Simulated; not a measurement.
# Al4Th2, PBE: a self-consistent calculation at fixed positions

Program: an electronic-structure code (development build), plane waves with its own PAW datasets. The cell is strained, with displaced atoms. It was generated, and needn't be a real material.

## Input

Lengths are in Å, energies in eV and positions fractional. Keys for the starting density, mixing and convergence are left out.

```yaml
crystal:
  lattice:
    - [4.566429, -0.006488, 0.016545]
    - [-2.288834, 3.810043, 0.045766]
    - [0.031385, 0.118368, 8.373925]
  atoms:
    - { symbol: Al, position: [0.363018, 0.681535, 0.230077] }
    - { symbol: Al, position: [0.354842, 0.610856, 0.740188] }
    - { symbol: Al, position: [0.600721, 0.367573, 0.26228] }
    - { symbol: Al, position: [0.680005, 0.299804, 0.742843] }
    - { symbol: Th, position: [0.999365, 0.046324, 0.004405] }
    - { symbol: Th, position: [0.010231, 0.002679, 0.498275] }
kpoints:
  mp_grid: { grid: [5, 5, 2], shift: [0.0, 0.0, 0.5] }
magnetization:
  spin_polarized: false
scf:
  occupations: { method: fermi_dirac }
  lower_state_search: "off"
hamiltonian:
  pseudopotentials: { kind: paw }
  xc: pbe
basis:
  ecutwfc: 420
```

## Result

- Free energy: -28618.5966 eV per cell, -4769.7661 eV per atom (its zero depends on the PAW datasets)
- Energy extrapolated to zero smearing: -28618.5628 eV per cell
- Valence electrons: 36
- k-points at the start of the run: 25
- Spin: not polarised

Electrons near each atom are the smooth valence density's integral over a sphere (radii in Å: Al 1.40, Th 1.40). The spheres may overlap, only waves up to 11 Å⁻¹ are summed, and the values aren't ionic charges.

| Atom | Electrons |
|---|---|
| Al 1 | 2.30 |
| Al 2 | 2.21 |
| Al 3 | 2.31 |
| Al 4 | 2.18 |
| Th 5 | 8.48 |
| Th 6 | 8.48 |

Long-wave Fourier components of the smooth valence density, as the integral over the cell of the density times exp(-iG·r), in electrons:

| h k l | d, Å | Re | Im |
|---|---|---|---|
| 0 0 1 | 8.371 | -0.15 | -0.39 |
| 0 0 2 | 4.186 | 7.57 | -0.65 |
| 1 -1 0 | 3.921 | 10.3 | 1.75 |
| 1 0 0 | 3.910 | 8.66 | -0.43 |
| 0 1 0 | 3.806 | 8.55 | -1.90 |
| 1 0 1 | 3.572 | -0.24 | 0.47 |
| 1 -1 -1 | 3.562 | 0.11 | 2.60 |
| 1 -1 1 | 3.540 | -0.61 | 1.18 |
| 1 0 -1 | 3.515 | 0.32 | -0.01 |
| 0 1 1 | 3.502 | 0.26 | -1.34 |
| 0 1 -1 | 3.428 | -0.55 | -0.99 |
| 1 0 2 | 2.888 | 7.73 | -0.22 |
| 1 -1 -2 | 2.873 | 6.66 | 0.73 |
| 0 1 2 | 2.856 | 7.46 | -0.97 |

This state isn't known to be the ground state.
